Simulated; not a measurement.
# NiF6Pt, r2SCAN: a self-consistent calculation at fixed positions

Program: an electronic-structure code (development build), plane waves with its own PAW datasets. The cell matches entry 1536617 of the Crystallography Open Database, at 1.036 times its volume per atom.

## Input

Lengths are in Å, energies in eV and positions fractional. Keys for the starting density, mixing and convergence are left out.

```yaml
crystal:
  lattice:
    - [2.49463416, 1.44027931, 4.6148202]
    - [-2.49463416, 1.44027931, 4.6148202]
    - [0.0, -2.88055862, 4.6148202]
  atoms:
    - { symbol: Ni, position: [0.5, 0.5, 0.5] }
    - { symbol: F, position: [0.242, 0.627, 0.882] }
    - { symbol: F, position: [0.882, 0.242, 0.627] }
    - { symbol: F, position: [0.627, 0.882, 0.242] }
    - { symbol: F, position: [0.758, 0.373, 0.118] }
    - { symbol: F, position: [0.118, 0.758, 0.373] }
    - { symbol: F, position: [0.373, 0.118, 0.758] }
    - { symbol: Pt, position: [0.0, 0.0, 0.0] }
kpoints:
  mp_grid: { grid: [5, 5, 5], shift: [0.0, 0.0, 0.0] }
magnetization:
  spin_polarized: true
scf:
  occupations: { method: tetrahedron }
hamiltonian:
  pseudopotentials: { kind: paw }
  xc: r2scan
basis:
  ecutwfc: 500
```

## Result

- Free energy: -23237.7487 eV per cell, -2904.7186 eV per atom (its zero depends on the PAW datasets)
- Valence electrons: 78
- k-points at the start of the run: 23
- Spin: collinear
- Total spin moment of the cell: about 2.0 μB

Electrons near each atom are the smooth valence density's integral over a sphere (radii in Å: Ni 1.38, F 0.96, Pt 1.40). The spheres may overlap, only waves up to 11 Å⁻¹ are summed, and the values aren't ionic charges. The spin moments are the program's own, from other spheres that don't overlap.

| Atom | Electrons | Spin moment, μB |
|---|---|---|
| Ni 1 | 17.61 | 1.70 |
| F 2 | 6.77 | 0.03 |
| F 3 | 6.77 | 0.03 |
| F 4 | 6.77 | 0.03 |
| F 5 | 6.77 | 0.03 |
| F 6 | 6.77 | 0.03 |
| F 7 | 6.77 | 0.03 |
| Pt 8 | 17.68 | 0.04 |

Long-wave Fourier components of the smooth valence density, as its integral over the cell times exp(-iG·r), in electrons:

| h k l | d, Å | Re | Im |
|---|---|---|---|
| 1 1 1 | 4.615 | -1.31 | 0.00 |
| 1 0 0 | 4.125 | -0.74 | 0.00 |
| 0 1 0 | 4.125 | -0.74 | 0.00 |
| 0 0 1 | 4.125 | -0.74 | 0.00 |
| 0 1 1 | 3.665 | 31.3 | 0.00 |
| 1 0 1 | 3.665 | 31.3 | 0.00 |
| 1 1 0 | 3.665 | 31.3 | 0.00 |
| 1 2 1 | 2.701 | 18.2 | 0.00 |
| 2 1 1 | 2.701 | 18.2 | 0.00 |
| 1 1 2 | 2.701 | 18.2 | 0.00 |
| 1 -1 0 | 2.495 | 7.21 | 0.00 |
| 1 0 -1 | 2.495 | 7.21 | 0.00 |
| 0 1 -1 | 2.495 | 7.21 | 0.00 |
| 1 2 2 | 2.331 | -4.39 | 0.00 |

This state isn't known to be the ground state.
